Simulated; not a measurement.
# Li4In4S8, PBE: a self-consistent calculation at fixed positions

Program: an electronic-structure code (development build), plane waves with its own PAW datasets. The cell is strained, with displaced atoms. It was generated, and needn't be a real material.

## Input

Lengths are in Å, energies in eV and positions fractional. Keys for the starting density, mixing and convergence are left out.

```yaml
crystal:
  lattice:
    - [6.488253, 0.307961, -0.065829]
    - [0.327606, 6.771962, -0.076811]
    - [-0.081854, -0.089782, 7.794275]
  atoms:
    - { symbol: Li, position: [0.576623, 0.113911, 0.394023] }
    - { symbol: Li, position: [0.614989, 0.607847, 0.07808] }
    - { symbol: Li, position: [0.066575, 0.925651, 0.627972] }
    - { symbol: Li, position: [0.105735, 0.415224, 0.86918] }
    - { symbol: In, position: [0.037368, 0.415223, 0.379538] }
    - { symbol: In, position: [0.068813, 0.891397, 0.128091] }
    - { symbol: In, position: [0.544073, 0.571722, 0.63408] }
    - { symbol: In, position: [0.547663, 0.062525, 0.888488] }
    - { symbol: S, position: [0.191114, 0.576617, 0.134459] }
    - { symbol: S, position: [0.188624, 0.078407, 0.379411] }
    - { symbol: S, position: [0.683125, 0.443954, 0.879442] }
    - { symbol: S, position: [0.647406, 0.97894, 0.630594] }
    - { symbol: S, position: [0.705157, 0.391757, 0.368222] }
    - { symbol: S, position: [0.62375, 0.917828, 0.144636] }
    - { symbol: S, position: [0.154972, 0.57963, 0.622125] }
    - { symbol: S, position: [0.169831, 0.074868, 0.869089] }
kpoints:
  mp_grid: { grid: [3, 3, 3], shift: [0.5, 0.0, 0.5] }
magnetization:
  spin_polarized: false
scf:
  occupations: { method: fermi_dirac }
  lower_state_search: "off"
hamiltonian:
  pseudopotentials: { kind: paw }
  xc: pbe
basis:
  ecutwfc: 420
```

## Result

- Free energy: -30437.2338 eV per cell, -1902.3271 eV per atom (its zero depends on the PAW datasets)
- Energy extrapolated to zero smearing: -30437.2338 eV per cell
- Valence electrons: 112
- k-points at the start of the run: 14
- Spin: not polarised

Electrons near each atom are the smooth valence density's integral over a sphere (radii in Å: Li 1.40, In 1.40, S 1.32). The spheres may overlap, only waves up to 11 Å⁻¹ are summed, and the values aren't ionic charges.

| Atom | Electrons |
|---|---|
| Li 1 | 3.42 |
| Li 2 | 3.53 |
| Li 3 | 2.99 |
| Li 4 | 2.98 |
| In 5 | 11.87 |
| In 6 | 11.61 |
| In 7 | 11.51 |
| In 8 | 11.81 |
| S 9 | 5.50 |
| S 10 | 5.42 |
| S 11 | 5.50 |
| S 12 | 5.50 |
| S 13 | 5.54 |
| S 14 | 5.44 |
| S 15 | 5.46 |
| S 16 | 5.42 |

Long-wave Fourier components of the smooth valence density, as the integral over the cell of the density times exp(-iG·r), in electrons:

| h k l | d, Å | Re | Im |
|---|---|---|---|
| 0 0 1 | 7.792 | 0.34 | 0.16 |
| 0 1 0 | 6.748 | 0.19 | 0.01 |
| 1 0 0 | 6.465 | -1.36 | -1.62 |
| 0 1 -1 | 5.156 | 17.7 | 5.46 |
| 0 1 1 | 5.048 | 18.6 | 4.76 |
| 1 0 -1 | 5.022 | 2.95 | 20.2 |
| 1 0 1 | 4.929 | -8.92 | -21.6 |
| 1 1 0 | 4.907 | -1.49 | -1.98 |
| 1 -1 0 | 4.461 | -6.97 | -2.20 |
| 1 1 -1 | 4.210 | 0.90 | 6.32 |
| 1 1 1 | 4.097 | 0.80 | 7.76 |
| 0 0 2 | 3.896 | 0.42 | 0.35 |
| 1 -1 1 | 3.873 | -2.51 | -4.86 |
| 1 -1 -1 | 3.869 | 0.91 | -12.7 |

This state isn't known to be the ground state.
